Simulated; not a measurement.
# I2O6Li2, r2SCAN: a self-consistent calculation at fixed positions

Program: an electronic-structure code (development build), plane waves with its own PAW datasets. The cell is a slab in vacuum. It was generated, and needn't be a real material.

## Input

Lengths are in Å, energies in eV and positions fractional. Keys for the starting density, mixing and convergence are left out.

```yaml
crystal:
  lattice:
    - [5.169367, 0.0, 0.0]
    - [0.210597, 5.296684, 0.0]
    - [0.0, 0.0, 20.43748697]
  atoms:
    - { symbol: I, position: [0.225482, 0.67853, 0.57010119] }
    - { symbol: I, position: [0.739196, 0.701066, 0.41590241] }
    - { symbol: O, position: [0.956103, 0.406585, 0.41927196] }
    - { symbol: O, position: [0.534585, 0.573342, 0.49523101] }
    - { symbol: O, position: [0.021234, 0.389727, 0.58409759] }
    - { symbol: O, position: [0.492935, 0.104327, 0.57427911] }
    - { symbol: O, position: [0.984773, 0.875856, 0.48997943] }
    - { symbol: O, position: [0.528056, 0.082298, 0.41826255] }
    - { symbol: Li, position: [0.260704, 0.161256, 0.49209844] }
    - { symbol: Li, position: [0.766303, 0.234311, 0.49363985] }
kpoints:
  mp_grid: { grid: [4, 4, 1], shift: [0.5, 0.0, 0.0] }
magnetization:
  spin_polarized: false
scf:
  occupations: { method: fermi_dirac }
  lower_state_search: "off"
hamiltonian:
  pseudopotentials: { kind: paw }
  xc: r2scan
efield:
  axis: 3
  dipole_correction: true
basis:
  ecutwfc: 500
```

## Result

- Free energy: -18862.9686 eV per cell, -1886.2969 eV per atom (its zero depends on the PAW datasets)
- Energy extrapolated to zero smearing: -18862.8483 eV per cell
- Valence electrons: 76
- k-points at the start of the run: 8
- Spin: not polarised

Electrons near each atom are the smooth valence density's integral over a sphere (radii in Å: I 1.40, O 0.95, Li 1.40). The spheres may overlap, only waves up to 11 Å⁻¹ are summed, and the values aren't ionic charges.

| Atom | Electrons |
|---|---|
| I 1 | 14.89 |
| I 2 | 15.11 |
| O 3 | 5.63 |
| O 4 | 5.55 |
| O 5 | 5.52 |
| O 6 | 5.34 |
| O 7 | 5.51 |
| O 8 | 5.45 |
| Li 9 | 2.92 |
| Li 10 | 3.06 |

Long-wave Fourier components of the smooth valence density, as the integral over the cell of the density times exp(-iG·r), in electrons:

| h k l | d, Å | Re | Im |
|---|---|---|---|
| 0 0 1 | 20.438 | -68.3 | -2.25 |
| 0 0 2 | 10.219 | 47.8 | 3.37 |
| 0 0 3 | 6.812 | -21.1 | -2.84 |
| 0 1 0 | 5.297 | -9.03 | 14.3 |
| 1 0 0 | 5.165 | 0.94 | 3.38 |
| 0 1 1 | 5.127 | 9.65 | -13.7 |
| 0 1 -1 | 5.127 | 5.93 | -11.9 |
| 0 0 4 | 5.109 | -3.76 | 1.01 |
| 1 0 1 | 5.008 | 13.2 | -1.12 |
| 1 0 -1 | 5.008 | -14.7 | -4.09 |
| 0 1 2 | 4.702 | -7.27 | 10.6 |
| 0 1 -2 | 4.702 | -1.73 | 7.35 |
| 1 0 2 | 4.610 | -23.6 | -1.68 |
| 1 0 -2 | 4.610 | 24.2 | 3.00 |

This state isn't known to be the ground state.
